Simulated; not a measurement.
# Ni3Re3P3, PBE: a self-consistent calculation at fixed positions

Program: an electronic-structure code (development build), plane waves with its own PAW datasets. The cell is a known structure type with other elements put in, then strained and with its atoms displaced. It was generated, and needn't be a real material.

## Input

Lengths are in Å, energies in eV and positions fractional. Keys for the starting density, mixing and convergence are left out.

```yaml
crystal:
  lattice:
    - [2.844973, 4.984774, -0.055011]
    - [-3.168765, 5.171715, -0.132444]
    - [0.048935, -0.068397, 3.523675]
  atoms:
    - { symbol: Ni, position: [0.263466, 0.733453, 0.027534] }
    - { symbol: Ni, position: [0.713567, 0.988648, 0.047661] }
    - { symbol: Ni, position: [0.012545, 0.276074, 0.971335] }
    - { symbol: Re, position: [0.580613, 0.419069, 0.443791] }
    - { symbol: Re, position: [0.436291, 0.978575, 0.471813] }
    - { symbol: Re, position: [0.016038, 0.592881, 0.435676] }
    - { symbol: P, position: [0.319469, 0.320962, 0.965537] }
    - { symbol: P, position: [0.668627, 0.693132, 0.969461] }
    - { symbol: P, position: [0.040757, 0.989338, 0.486805] }
kpoints:
  mp_grid: { grid: [4, 4, 5], shift: [0.5, 0.5, 0.5] }
magnetization:
  spin_polarized: false
scf:
  occupations: { method: fermi_dirac }
  lower_state_search: "off"
hamiltonian:
  pseudopotentials: { kind: paw }
  xc: pbe
basis:
  ecutwfc: 420
```

## Result

- Free energy: -52389.2472 eV per cell, -5821.0275 eV per atom (its zero depends on the PAW datasets)
- Energy extrapolated to zero smearing: -52389.1656 eV per cell
- Valence electrons: 114
- k-points at the start of the run: 40
- Spin: not polarised

Electrons near each atom are the smooth valence density's integral over a sphere (radii in Å: Ni 1.38, Re 1.40, P 1.39). The spheres may overlap, only waves up to 11 Å⁻¹ are summed, and the values aren't ionic charges.

| Atom | Electrons |
|---|---|
| Ni 1 | 18.59 |
| Ni 2 | 18.86 |
| Ni 3 | 18.59 |
| Re 4 | 13.75 |
| Re 5 | 14.30 |
| Re 6 | 14.06 |
| P 7 | 6.08 |
| P 8 | 6.10 |
| P 9 | 5.43 |

Long-wave Fourier components of the smooth valence density, as its integral over the cell times exp(-iG·r), in electrons:

| h k l | d, Å | Re | Im |
|---|---|---|---|
| 0 1 0 | 5.312 | 3.95 | 4.10 |
| 1 1 0 | 5.068 | -1.18 | 0.94 |
| 1 0 0 | 5.030 | 1.71 | -2.72 |
| 0 0 1 | 3.521 | 17.7 | -12.3 |
| 1 2 0 | 3.026 | -25.4 | 14.1 |
| 1 -1 0 | 3.002 | -22.5 | 16.4 |
| 0 1 -1 | 2.992 | 5.57 | 0.28 |
| 1 1 -1 | 2.943 | -0.03 | 0.80 |
| 1 0 1 | 2.888 | 14.7 | 2.46 |
| 1 0 -1 | 2.881 | 10.3 | -4.78 |
| 0 1 1 | 2.881 | 16.7 | -1.32 |
| 2 1 0 | 2.869 | -19.9 | -17.7 |
| 1 1 1 | 2.843 | 14.7 | -1.99 |
| 0 2 0 | 2.656 | 0.94 | 5.14 |

This state isn't known to be the ground state.
